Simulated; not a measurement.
# Ca2Pd2O6, PBE: a self-consistent calculation at fixed positions

Program: an electronic-structure code (development build), plane waves with its own PAW datasets. The cell is a known structure type with other elements put in, then strained and with its atoms displaced. It was generated, and needn't be a real material.

## Input

Lengths are in Å, energies in eV and positions fractional. Keys for the starting density, mixing and convergence are left out.

```yaml
crystal:
  lattice:
    - [3.095876, -0.070899, -0.023227]
    - [1.660428, -4.868014, 0.061595]
    - [0.054616, 0.108495, -7.044425]
  atoms:
    - { symbol: Ca, position: [0.261681, 0.508158, 0.758372] }
    - { symbol: Ca, position: [0.757204, 0.491086, 0.245659] }
    - { symbol: Pd, position: [0.03203, 0.009992, 0.005768] }
    - { symbol: Pd, position: [0.982552, 0.007134, 0.512552] }
    - { symbol: O, position: [0.914772, 0.147775, 0.760065] }
    - { symbol: O, position: [0.099852, 0.846193, 0.251012] }
    - { symbol: O, position: [0.630733, 0.751113, 0.956638] }
    - { symbol: O, position: [0.384237, 0.253999, 0.45621] }
    - { symbol: O, position: [0.350682, 0.244332, 0.049956] }
    - { symbol: O, position: [0.644053, 0.740657, 0.548211] }
kpoints:
  mp_grid: { grid: [6, 4, 3], shift: [0.5, 0.5, 0.0] }
magnetization:
  spin_polarized: false
scf:
  occupations: { method: gaussian, width: 0.0357 }
  lower_state_search: "off"
hamiltonian:
  pseudopotentials: { kind: paw }
  xc: pbe
basis:
  ecutwfc: 420
```

## Result

- Free energy: -20982.3026 eV per cell, -2098.2303 eV per atom (its zero depends on the PAW datasets)
- Energy extrapolated to zero smearing: -20982.3026 eV per cell
- Valence electrons: 92
- k-points at the start of the run: 36
- Spin: not polarised

Electrons near each atom are the smooth valence density's integral over a sphere (radii in Å: Ca 1.40, Pd 1.40, O 0.95). The spheres may overlap, only waves up to 11 Å⁻¹ are summed, and the values aren't ionic charges.

| Atom | Electrons |
|---|---|
| Ca 1 | 8.75 |
| Ca 2 | 8.78 |
| Pd 3 | 18.50 |
| Pd 4 | 18.18 |
| O 5 | 5.84 |
| O 6 | 5.75 |
| O 7 | 5.72 |
| O 8 | 5.69 |
| O 9 | 5.78 |
| O 10 | 5.65 |

Long-wave Fourier components of the smooth valence density, as its integral over the cell times exp(-iG·r), in electrons:

| h k l | d, Å | Re | Im |
|---|---|---|---|
| 0 0 1 | 7.041 | 1.03 | 0.59 |
| 0 1 0 | 4.827 | 20.3 | -1.48 |
| 0 1 -1 | 4.040 | -1.54 | -1.04 |
| 0 1 1 | 3.925 | 2.03 | 0.20 |
| 0 0 2 | 3.521 | 18.8 | -2.47 |
| 1 1 0 | 2.986 | 18.1 | -2.56 |
| 1 0 0 | 2.907 | 17.5 | -1.11 |
| 0 1 -2 | 2.888 | 27.4 | 1.21 |
| 0 1 2 | 2.803 | 26.9 | -3.54 |
| 1 1 1 | 2.755 | -5.16 | -3.33 |
| 1 1 -1 | 2.743 | 3.62 | -5.36 |
| 1 0 1 | 2.710 | 2.42 | -3.80 |
| 1 0 -1 | 2.664 | -1.48 | -3.97 |
| 0 2 0 | 2.413 | 10.1 | -2.53 |

This state isn't known to be the ground state.
